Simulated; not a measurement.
# K2In2Te4, a composed functional: a self-consistent calculation at fixed positions

Program: an electronic-structure code (development build), plane waves with its own PAW datasets. The cell is strained, with displaced atoms. It was generated, and needn't be a real material.

## Input

Lengths are in Å, energies in eV and positions fractional. Keys for the starting density, mixing and convergence are left out.

```yaml
crystal:
  lattice:
    - [-4.320513, 4.313308, 3.670763]
    - [4.314284, -4.326766, 3.679262]
    - [4.316928, 4.323181, -3.686587]
  atoms:
    - { symbol: K, position: [0.237251, 0.224529, 0.001521] }
    - { symbol: K, position: [0.758732, 0.761763, 0.999867] }
    - { symbol: In, position: [0.741399, 0.241477, 0.481348] }
    - { symbol: In, position: [0.246533, 0.762965, 0.488414] }
    - { symbol: Te, position: [0.189068, 0.332167, 0.515324] }
    - { symbol: Te, position: [0.312173, 0.824804, 0.143983] }
    - { symbol: Te, position: [0.823565, 0.668244, 0.494753] }
    - { symbol: Te, position: [0.688419, 0.172366, 0.858956] }
kpoints:
  mp_grid: { grid: [2, 2, 2], shift: [0, 0, 0] }
magnetization:
  spin_polarized: false
scf:
  occupations: { method: fermi_dirac }
hamiltonian:
  pseudopotentials: { kind: paw }
  xc:
    exchange: pbe
    correlation: pbe
    exx: { coeff: 0.447, omega: 0.121 }
basis:
  ecutwfc: 420
```

## Result

The hybrid ran on the mesh above. Its free energy and density were then corrected to a 3×3×3 mesh, by adding the change that a PBE run showed between the two meshes.

- Free energy: -42247.2078 eV per cell, -5280.9010 eV per atom (its zero depends on the PAW datasets)
- Valence electrons: 108
- k-points at the start of the run: 8
- Spin: not polarised

Electrons near each atom are the smooth valence density's integral over a sphere (radii in Å: K 1.40, In 1.40, Te 1.40). The spheres may overlap, only waves up to 11 Å⁻¹ are summed, and the values aren't ionic charges.

| Atom | Electrons |
|---|---|
| K 1 | 7.82 |
| K 2 | 7.82 |
| In 3 | 11.35 |
| In 4 | 11.36 |
| Te 5 | 14.13 |
| Te 6 | 14.19 |
| Te 7 | 14.17 |
| Te 8 | 14.13 |

Long-wave Fourier components of the smooth valence density, as the integral over the cell of the density times exp(-iG·r), in electrons:

| h k l | d, Å | Re | Im |
|---|---|---|---|
| 1 -1 0 | 6.108 | -18.3 | -1.90 |
| 0 0 1 | 6.103 | -17.3 | -1.40 |
| 0 1 -1 | 5.607 | 1.65 | 0.34 |
| 1 0 -1 | 5.601 | 1.39 | 0.27 |
| 0 1 0 | 5.591 | 2.28 | 0.14 |
| 1 0 0 | 5.587 | 1.47 | -0.42 |
| 1 -1 1 | 4.318 | -0.44 | 3.71 |
| 1 -1 -1 | 4.316 | 5.67 | -1.04 |
| 1 1 -1 | 3.675 | 15.4 | 0.70 |
| 0 1 -2 | 3.424 | -26.4 | -1.05 |
| 1 -2 1 | 3.423 | 30.8 | -1.50 |
| 1 0 -2 | 3.421 | 33.0 | 0.58 |
| 1 -2 0 | 3.419 | -32.2 | 0.75 |
| 2 -1 -1 | 3.418 | -31.3 | 1.01 |

This state isn't known to be the ground state.
